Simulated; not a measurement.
# Pb2I4, PBE: a self-consistent calculation at fixed positions

Program: an electronic-structure code (development build), plane waves with its own PAW datasets. The cell is strained, with displaced atoms. It was generated, and needn't be a real material.

## Input

Lengths are in Å, energies in eV and positions fractional. Keys for the starting density, mixing and convergence are left out.

```yaml
crystal:
  lattice:
    - [4.578437, -0.00522, 0.030585]
    - [-2.293739, 3.916884, -0.026233]
    - [-2.197045, 1.268668, 13.729317]
  atoms:
    - { symbol: Pb, position: [0.984985, 0.995976, 0.003389] }
    - { symbol: Pb, position: [0.495126, 0.511474, 0.498764] }
    - { symbol: I, position: [0.141786, 0.885772, 0.369304] }
    - { symbol: I, position: [0.887933, 0.131396, 0.633385] }
    - { symbol: I, position: [0.290175, 0.706719, 0.870712] }
    - { symbol: I, position: [0.695409, 0.28203, 0.129011] }
kpoints:
  mp_grid: { grid: [5, 5, 2], shift: [0.0, 0.5, 0.5] }
magnetization:
  spin_polarized: false
scf:
  occupations: { method: fermi_dirac }
  lower_state_search: "off"
hamiltonian:
  pseudopotentials: { kind: paw }
  xc: pbe
basis:
  ecutwfc: 420
```

## Result

- Free energy: -53868.2369 eV per cell, -8978.0395 eV per atom (its zero depends on the PAW datasets)
- Energy extrapolated to zero smearing: -53868.2369 eV per cell
- Valence electrons: 96
- k-points at the start of the run: 25
- Spin: not polarised

Electrons near each atom are the smooth valence density's integral over a sphere (radii in Å: Pb 1.40, I 1.40). The spheres may overlap, only waves up to 11 Å⁻¹ are summed, and the values aren't ionic charges.

| Atom | Electrons |
|---|---|
| Pb 1 | 11.87 |
| Pb 2 | 11.86 |
| I 3 | 15.10 |
| I 4 | 15.09 |
| I 5 | 15.09 |
| I 6 | 15.11 |

Long-wave Fourier components of the smooth valence density, as its integral over the cell times exp(-iG·r), in electrons:

| h k l | d, Å | Re | Im |
|---|---|---|---|
| 0 0 1 | 13.747 | 0.44 | -0.17 |
| 0 0 2 | 6.874 | 19.7 | -0.28 |
| 0 0 3 | 4.582 | 0.90 | -1.46 |
| 1 0 0 | 3.933 | 9.85 | -1.33 |
| 1 -1 -1 | 3.932 | 12.6 | -0.66 |
| 0 1 0 | 3.899 | 11.8 | -0.25 |
| 1 -1 0 | 3.895 | -2.59 | 1.35 |
| 1 0 -1 | 3.871 | -2.09 | 0.17 |
| 0 1 1 | 3.842 | -1.97 | -1.36 |
| 1 0 1 | 3.698 | 5.86 | 3.92 |
| 1 -1 -2 | 3.675 | 7.20 | 2.39 |
| 0 1 -1 | 3.666 | 6.97 | 1.22 |
| 1 -1 1 | 3.587 | -39.4 | 0.06 |
| 1 0 -2 | 3.549 | -39.5 | 1.48 |

This state isn't known to be the ground state.
